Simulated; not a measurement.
# Mo2Co2F8, PBE: a self-consistent calculation at fixed positions

Program: an electronic-structure code (development build), plane waves with its own PAW datasets. The cell is a known structure type with other elements put in, then strained and with its atoms displaced. It was generated, and needn't be a real material.

## Input

Lengths are in Å, energies in eV and positions fractional. Keys for the starting density, mixing and convergence are left out.

```yaml
crystal:
  lattice:
    - [4.908506, -0.128686, 0.035795]
    - [-0.157031, 6.090769, -0.091529]
    - [-0.009325, -0.077892, 5.291659]
  atoms:
    - { symbol: Mo, position: [0.979717, 0.154329, 0.255718] }
    - { symbol: Mo, position: [0.022116, 0.826515, 0.784721] }
    - { symbol: Co, position: [0.531715, 0.677219, 0.202719] }
    - { symbol: Co, position: [0.506924, 0.319987, 0.740731] }
    - { symbol: F, position: [0.241901, 0.909458, 0.069787] }
    - { symbol: F, position: [0.771548, 0.922605, 0.434301] }
    - { symbol: F, position: [0.808717, 0.105281, 0.936014] }
    - { symbol: F, position: [0.227239, 0.119215, 0.577518] }
    - { symbol: F, position: [0.278288, 0.364868, 0.080874] }
    - { symbol: F, position: [0.750332, 0.364389, 0.388202] }
    - { symbol: F, position: [0.753958, 0.636614, 0.907248] }
    - { symbol: F, position: [0.260964, 0.658566, 0.60986] }
kpoints:
  mp_grid: { grid: [4, 3, 4], shift: [0.5, 0.5, 0.0] }
magnetization:
  spin_polarized: false
scf:
  occupations: { method: fermi_dirac }
  lower_state_search: "off"
hamiltonian:
  pseudopotentials: { kind: paw }
  xc: pbe
basis:
  ecutwfc: 420
```

## Result

- Free energy: -26621.8971 eV per cell, -2218.4914 eV per atom (its zero depends on the PAW datasets)
- Energy extrapolated to zero smearing: -26621.5484 eV per cell
- Valence electrons: 118
- k-points at the start of the run: 24
- Spin: not polarised

Electrons near each atom are the smooth valence density's integral over a sphere (radii in Å: Mo 1.40, Co 1.39, F 0.96). The spheres may overlap, only waves up to 11 Å⁻¹ are summed, and the values aren't ionic charges.

| Atom | Electrons |
|---|---|
| Mo 1 | 13.19 |
| Mo 2 | 13.39 |
| Co 3 | 16.29 |
| Co 4 | 16.22 |
| F 5 | 6.78 |
| F 6 | 6.74 |
| F 7 | 6.78 |
| F 8 | 6.73 |
| F 9 | 6.69 |
| F 10 | 6.75 |
| F 11 | 6.80 |
| F 12 | 6.76 |

Long-wave Fourier components of the smooth valence density, as its integral over the cell times exp(-iG·r), in electrons:

| h k l | d, Å | Re | Im |
|---|---|---|---|
| 0 1 0 | 6.083 | 3.35 | -0.75 |
| 0 0 1 | 5.290 | 6.85 | 0.90 |
| 1 0 0 | 4.904 | -5.19 | 3.09 |
| 0 1 -1 | 4.051 | -5.23 | 7.86 |
| 0 1 1 | 3.935 | 1.87 | 5.31 |
| 1 -1 0 | 3.918 | 25.3 | -1.85 |
| 1 1 0 | 3.724 | 25.8 | -1.58 |
| 1 0 1 | 3.604 | 5.08 | -0.11 |
| 1 0 -1 | 3.588 | -7.51 | -0.23 |
| 1 -1 1 | 3.183 | 40.7 | -1.68 |
| 1 -1 -1 | 3.115 | -28.3 | 3.44 |
| 1 1 -1 | 3.067 | 33.7 | -4.83 |
| 0 2 0 | 3.041 | -20.4 | -1.97 |
| 1 1 1 | 3.024 | -34.0 | -1.64 |

This state isn't known to be the ground state.
